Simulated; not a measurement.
# MnPtSb, r2SCAN0: a self-consistent calculation at fixed positions

Program: an electronic-structure code (development build), plane waves with its own PAW datasets. The cell is strained, with displaced atoms. It was generated, and needn't be a real material.

## Input

Lengths are in Å, energies in eV and positions fractional. Keys for the starting density, mixing and convergence are left out.

```yaml
crystal:
  lattice:
    - [0.005937, 3.077486, 3.026744]
    - [3.08027, 0.006291, 3.02639]
    - [3.07409, 3.070952, 0.012471]
  atoms:
    - { symbol: Mn, position: [0.252092, 0.271647, 0.235022], spin: 4.5 }
    - { symbol: Pt, position: [0.510052, 0.483681, 0.474788] }
    - { symbol: Sb, position: [0.038912, 0.976025, 0.977976] }
kpoints:
  mp_grid: { grid: [3, 3, 3], shift: [0, 0, 0] }
magnetization:
  spin_polarized: true
scf:
  occupations: { method: fermi_dirac }
hamiltonian:
  pseudopotentials: { kind: paw }
  xc: r2scan0
basis:
  ecutwfc: 500
```

## Result

The hybrid ran on the mesh above. Its free energy and density were then corrected to a 5×5×5 mesh, by adding the change that an r2SCAN run showed between the two meshes.

- Free energy: -22935.4126 eV per cell, -7645.1375 eV per atom (its zero depends on the PAW datasets)
- Valence electrons: 48
- k-points at the start of the run: 14
- Spin: collinear
- Total spin moment of the cell: about 3.9 μB

Electrons near each atom are the smooth valence density's integral over a sphere (radii in Å: Mn 1.40, Pt 1.40, Sb 1.40). The spheres may overlap, only waves up to 11 Å⁻¹ are summed, and the values aren't ionic charges. The spin moments are the program's own, from other spheres that don't overlap.

| Atom | Electrons | Spin moment, μB |
|---|---|---|
| Mn 1 | 14.53 | 3.97 |
| Pt 2 | 17.09 | 0.06 |
| Sb 3 | 13.23 | -0.16 |

Long-wave Fourier components of the smooth valence density, as its integral over the cell times exp(-iG·r), in electrons:

| h k l | d, Å | Re | Im |
|---|---|---|---|
| 1 1 1 | 3.537 | -1.60 | 9.25 |
| 1 0 0 | 3.528 | -2.86 | -12.9 |
| 0 1 0 | 3.527 | -4.07 | -10.9 |
| 0 0 1 | 3.518 | -1.34 | -11.8 |
| 0 1 1 | 3.074 | 8.93 | 5.93 |
| 1 0 1 | 3.071 | 9.60 | -0.74 |
| 1 1 0 | 3.020 | 9.57 | 1.17 |
| 1 -1 0 | 2.173 | 21.3 | -2.67 |
| 1 1 2 | 2.173 | 21.3 | 4.05 |
| 1 2 1 | 2.159 | 21.1 | 1.85 |
| 2 1 1 | 2.158 | 21.6 | -0.84 |
| 1 0 -1 | 2.150 | 21.0 | -4.83 |
| 0 1 -1 | 2.149 | 21.4 | -2.16 |
| 1 2 2 | 1.853 | -0.66 | -7.57 |

This state isn't known to be the ground state.
